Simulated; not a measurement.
# PtBa2Br6, r2SCAN: a self-consistent calculation at fixed positions

Program: an electronic-structure code (development build), plane waves with its own PAW datasets. The cell is disordered. It was generated, and needn't be a real material.

## Input

Lengths are in Å, energies in eV and positions fractional. Keys for the starting density, mixing and convergence are left out.

```yaml
crystal:
  lattice:
    - [5.22034, 0.935392, -0.172254]
    - [0.154029, 7.554153, 0.743211]
    - [1.079597, 0.048465, 7.360584]
  atoms:
    - { symbol: Pt, position: [0.701666, 0.691365, 0.102739] }
    - { symbol: Ba, position: [0.663663, 0.066192, 0.77799] }
    - { symbol: Ba, position: [0.255693, 0.032858, 0.368933] }
    - { symbol: Br, position: [0.958558, 0.428171, 0.650154] }
    - { symbol: Br, position: [0.07391, 0.256151, 0.982481] }
    - { symbol: Br, position: [0.223366, 0.779462, 0.893281] }
    - { symbol: Br, position: [0.823016, 0.755066, 0.459136] }
    - { symbol: Br, position: [0.220139, 0.563247, 0.229688] }
    - { symbol: Br, position: [0.404869, 0.581527, 0.578592] }
kpoints:
  mp_grid: { grid: [4, 3, 3], shift: [0.5, 0.5, 0.5] }
magnetization:
  spin_polarized: false
scf:
  occupations: { method: fermi_dirac, width: 0.0328 }
  lower_state_search: "off"
hamiltonian:
  pseudopotentials: { kind: paw }
  xc: r2scan
basis:
  ecutwfc: 500
```

## Result

- Free energy: -41226.8486 eV per cell, -4580.7610 eV per atom (its zero depends on the PAW datasets)
- Energy extrapolated to zero smearing: -41226.8302 eV per cell
- Valence electrons: 80
- k-points at the start of the run: 18
- Spin: not polarised

Electrons near each atom are the smooth valence density's integral over a sphere (radii in Å: Pt 1.40, Ba 1.40, Br 1.40). The spheres may overlap, only waves up to 11 Å⁻¹ are summed, and the values aren't ionic charges.

| Atom | Electrons |
|---|---|
| Pt 1 | 16.61 |
| Ba 2 | 7.29 |
| Ba 3 | 7.28 |
| Br 4 | 6.11 |
| Br 5 | 6.12 |
| Br 6 | 6.04 |
| Br 7 | 6.14 |
| Br 8 | 6.05 |
| Br 9 | 6.04 |

Long-wave Fourier components of the smooth valence density, as its integral over the cell times exp(-iG·r), in electrons:

| h k l | d, Å | Re | Im |
|---|---|---|---|
| 0 1 0 | 7.423 | -6.35 | 19.3 |
| 0 0 1 | 7.365 | 6.12 | -3.21 |
| 0 1 1 | 5.471 | 10.8 | 8.50 |
| 1 0 0 | 5.184 | 1.65 | 3.86 |
| 0 1 -1 | 5.014 | -12.2 | 0.89 |
| 1 1 0 | 4.669 | -13.1 | -9.18 |
| 1 0 1 | 4.440 | -1.01 | 7.88 |
| 1 1 1 | 4.217 | -11.2 | 2.28 |
| 1 0 -1 | 4.064 | 0.35 | 5.18 |
| 1 -1 0 | 3.927 | 7.31 | 6.06 |
| 1 1 -1 | 3.717 | 1.58 | -14.3 |
| 0 2 0 | 3.711 | -6.36 | -14.4 |
| 0 0 2 | 3.682 | 4.12 | -7.40 |
| 1 -1 1 | 3.502 | -0.10 | -11.0 |

This state isn't known to be the ground state.
